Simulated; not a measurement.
# Cm2Cl6, r2SCAN +U: a self-consistent calculation at fixed positions

Program: an electronic-structure code (development build), plane waves with its own PAW datasets. The cell is strained, with displaced atoms. It was generated, and needn't be a real material.

## Input

Lengths are in Å, energies in eV and positions fractional. Keys for the starting density, mixing and convergence are left out.

```yaml
crystal:
  lattice:
    - [3.51546, 6.355505, 0.173009]
    - [-3.908986, 6.582708, 0.265677]
    - [-0.05259, 0.143737, 4.280047]
  atoms:
    - { symbol: Cm, position: [0.390382, 0.26233, 0.319811], spin: 7.0 }
    - { symbol: Cm, position: [0.663092, 0.64668, 0.817844], spin: -7.0 }
    - { symbol: Cl, position: [0.413578, 0.929208, 0.200341], spin: 0.0 }
    - { symbol: Cl, position: [0.112993, 0.246593, 0.770974], spin: 0.0 }
    - { symbol: Cl, position: [0.716002, 0.415022, 0.267174], spin: 0.0 }
    - { symbol: Cl, position: [0.590569, 0.094842, 0.777124], spin: 0.0 }
    - { symbol: Cl, position: [0.91787, 0.668974, 0.350762], spin: 0.0 }
    - { symbol: Cl, position: [0.295626, 0.609434, 0.731495], spin: 0.0 }
kpoints:
  mp_grid: { grid: [3, 3, 4], shift: [0.5, 0.0, 0.5] }
magnetization:
  spin_polarized: true
scf:
  occupations: { method: fermi_dirac, width: 0.1092 }
hamiltonian:
  pseudopotentials: { kind: paw }
  xc: r2scan
  hubbard:
    projectors: all-electron-ortho-atomic
    sites: [{ species: Cm, l: f, u_eff: 4.41 }]
    double_counting: amf
basis:
  ecutwfc: 500
```

## Result

- Free energy: -38926.2990 eV per cell, -4865.7874 eV per atom (its zero depends on the PAW datasets)
- Energy extrapolated to zero smearing: -38926.2990 eV per cell
- Valence electrons: 78
- k-points at the start of the run: 18
- Spin: collinear
- Total spin moment of the cell: about 0.0 μB

Electrons near each atom are the smooth valence density's integral over a sphere (radii in Å: Cm 1.40, Cl 1.28). The spheres may overlap, only waves up to 11 Å⁻¹ are summed, and the values aren't ionic charges. The spin moments are the program's own, from other spheres that don't overlap.

| Atom | Electrons | Spin moment, μB |
|---|---|---|
| Cm 1 | 15.33 | 0.91 |
| Cm 2 | 15.28 | -0.92 |
| Cl 3 | 6.40 | 0.00 |
| Cl 4 | 6.27 | 0.00 |
| Cl 5 | 6.38 | 0.00 |
| Cl 6 | 6.45 | 0.01 |
| Cl 7 | 6.28 | 0.00 |
| Cl 8 | 6.23 | 0.00 |

Long-wave Fourier components of the smooth valence density, as its integral over the cell times exp(-iG·r), in electrons:

| h k l | d, Å | Re | Im |
|---|---|---|---|
| 0 1 0 | 6.600 | -12.6 | -3.77 |
| 1 1 0 | 6.449 | -19.7 | -3.76 |
| 1 0 0 | 6.267 | -22.5 | 2.44 |
| 0 0 1 | 4.272 | -1.25 | 1.19 |
| 1 2 0 | 3.820 | 8.67 | 9.11 |
| 1 -1 0 | 3.706 | 10.3 | -11.3 |
| 0 1 1 | 3.677 | -10.0 | 2.29 |
| 1 1 1 | 3.675 | 11.1 | -6.88 |
| 2 1 0 | 3.626 | 16.5 | -2.33 |
| 1 0 1 | 3.553 | -8.49 | 7.33 |
| 1 0 -1 | 3.507 | 4.32 | 2.59 |
| 0 1 -1 | 3.502 | 12.5 | 8.87 |
| 1 1 -1 | 3.458 | -8.36 | -13.5 |
| 0 2 0 | 3.300 | -12.5 | -13.1 |

This state isn't known to be the ground state. An open f shell has many self-consistent states, and a run often ends in a higher one.
